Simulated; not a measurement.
# Sb4Au2Pr2, a composed functional: a self-consistent calculation at fixed positions

Program: an electronic-structure code (development build), plane waves with its own PAW datasets. The cell is a known structure type with other elements put in, then strained and with its atoms displaced. It was generated, and needn't be a real material.

## Input

Lengths are in Å, energies in eV and positions fractional. Keys for the starting density, mixing and convergence are left out.

```yaml
crystal:
  lattice:
    - [4.515719, 0.029814, 0.021209]
    - [0.029814, 4.45506, -0.149935]
    - [0.050067, -0.353944, 10.030667]
  atoms:
    - { symbol: Sb, position: [0.206359, 0.275505, 0.661813] }
    - { symbol: Sb, position: [0.741362, 0.717205, 0.322591] }
    - { symbol: Au, position: [0.812893, 0.27524, 0.001364] }
    - { symbol: Au, position: [0.277697, 0.750423, 0.008739] }
    - { symbol: Pr, position: [0.268377, 0.249629, 0.219337] }
    - { symbol: Pr, position: [0.729903, 0.821981, 0.744456] }
    - { symbol: Sb, position: [0.710133, 0.253703, 0.48477] }
    - { symbol: Sb, position: [0.21928, 0.667441, 0.532723] }
kpoints:
  mp_grid: { grid: [4, 4, 2], shift: [0.5, 0.5, 0.0] }
magnetization:
  spin_polarized: false
scf:
  occupations: { method: cold, width: 0.0675 }
  lower_state_search: "off"
hamiltonian:
  pseudopotentials: { kind: paw }
  xc:
    exchange: { pbe: { weight: 1.0, kappa: 0.646, mu: 0.1971 } }
    correlation: pbe
basis:
  ecutwfc: 420
```

## Result

- Free energy: -65872.4033 eV per cell, -8234.0504 eV per atom (its zero depends on the PAW datasets)
- Energy extrapolated to zero smearing: -65872.3939 eV per cell
- Valence electrons: 124
- k-points at the start of the run: 16
- Spin: not polarised

Electrons near each atom are the smooth valence density's integral over a sphere (radii in Å: Sb 1.40, Au 1.40, Pr 1.40). The spheres may overlap, only waves up to 11 Å⁻¹ are summed, and the values aren't ionic charges.

| Atom | Electrons |
|---|---|
| Sb 1 | 13.62 |
| Sb 2 | 13.24 |
| Au 3 | 17.72 |
| Au 4 | 17.73 |
| Pr 5 | 10.42 |
| Pr 6 | 10.45 |
| Sb 7 | 13.37 |
| Sb 8 | 13.66 |

Long-wave Fourier components of the smooth valence density, as the integral over the cell of the density times exp(-iG·r), in electrons:

| h k l | d, Å | Re | Im |
|---|---|---|---|
| 0 0 1 | 10.013 | -3.45 | -0.08 |
| 0 0 2 | 5.006 | 24.0 | -10.0 |
| 1 0 0 | 4.515 | 3.00 | -0.65 |
| 0 1 0 | 4.447 | -8.74 | -2.21 |
| 0 1 -1 | 4.172 | 3.55 | -2.11 |
| 1 0 1 | 4.132 | 8.11 | 1.82 |
| 1 0 -1 | 4.100 | -3.51 | -5.76 |
| 0 1 1 | 3.964 | 6.93 | 3.76 |
| 0 1 -2 | 3.445 | 4.08 | -4.52 |
| 1 0 2 | 3.370 | -21.9 | -5.91 |
| 0 0 3 | 3.338 | 24.8 | 2.28 |
| 1 0 -2 | 3.336 | 27.1 | 1.08 |
| 0 1 2 | 3.216 | -18.2 | -1.45 |
| 1 1 0 | 3.190 | 8.78 | -1.22 |

This state isn't known to be the ground state. Spin polarisation was switched off, and a magnetic state may lie much lower.
